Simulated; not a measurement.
# Co2, PBE: a self-consistent calculation at fixed positions

Program: an electronic-structure code (development build), plane waves with its own PAW datasets. The cell is a known structure type with other elements put in, at an estimated volume. It was generated, and needn't be a real material.

## Input

Lengths are in Å, energies in eV and positions fractional. Keys for the starting density, mixing and convergence are left out.

```yaml
crystal:
  lattice:
    - [2.71907392, 0.0, 0.0]
    - [0.0, 2.71907392, 0.0]
    - [0.0, 0.0, 2.71907392]
  atoms:
    - { symbol: Co, position: [0.0, 0.0, 0.0], spin: 2.6, spin_axis: [0.0, 0.0, 1.0] }
    - { symbol: Co, position: [0.5, 0.5, 0.5], spin: 2.6, spin_axis: [0.98541, 0.0, -0.17022] }
kpoints:
  mp_grid: { grid: [7, 7, 7], shift: [0.5, 0.5, 0.5] }
magnetization:
  noncollinear: true
  spin_orbit: false
scf:
  occupations: { method: gaussian, width: 0.1253 }
hamiltonian:
  pseudopotentials: { kind: paw }
  xc: pbe
basis:
  ecutwfc: 420
```

## Result

The moments were held by a constraint that the input above leaves out: spin_locking {"lock_directions": true}.

- Free energy: -10251.5505 eV per cell, -5125.7753 eV per atom (its zero depends on the PAW datasets)
- Energy extrapolated to zero smearing: -10251.5342 eV per cell
- Valence electrons: 34
- k-points at the start of the run: 20
- Spin: spinor wavefunctions
- Total spin moment of the cell: about (1.0, 0.0, 0.8) μB

Electrons near each atom are the smooth valence density's integral over a sphere (radii in Å: Co 1.39). The spheres may overlap, only waves up to 11 Å⁻¹ are summed, and the values aren't ionic charges. The spin moments are the program's own, under a smooth weight round each atom that overlaps its neighbours', so an atom can show some of a neighbour's spin and they needn't add up to the total.

| Atom | Electrons | Spin moment (x, y, z), μB |
|---|---|---|
| Co 1 | 17.28 | 0.03, 0.00, 1.01 |
| Co 2 | 17.28 | 1.00, 0.00, -0.14 |

Long-wave Fourier components of the smooth valence density, as its integral over the cell times exp(-iG·r), in electrons:

| h k l | d, Å | Re | Im |
|---|---|---|---|
| 0 1 1 | 1.923 | 18.4 | 0.00 |
| 0 1 -1 | 1.923 | 18.4 | 0.00 |
| 1 0 1 | 1.923 | 18.4 | 0.00 |
| 1 0 -1 | 1.923 | 18.4 | 0.00 |
| 1 1 0 | 1.923 | 18.4 | 0.00 |
| 1 -1 0 | 1.923 | 18.4 | 0.00 |
| 0 0 2 | 1.359 | 12.4 | 0.00 |
| 0 2 0 | 1.359 | 12.4 | 0.00 |
| 2 0 0 | 1.359 | 12.4 | 0.00 |
| 1 1 2 | 1.110 | 8.76 | 0.00 |
| 1 1 -2 | 1.110 | 8.76 | 0.00 |
| 1 -1 2 | 1.110 | 8.76 | 0.00 |
| 1 -1 -2 | 1.110 | 8.76 | 0.00 |
| 1 2 1 | 1.110 | 8.76 | 0.00 |
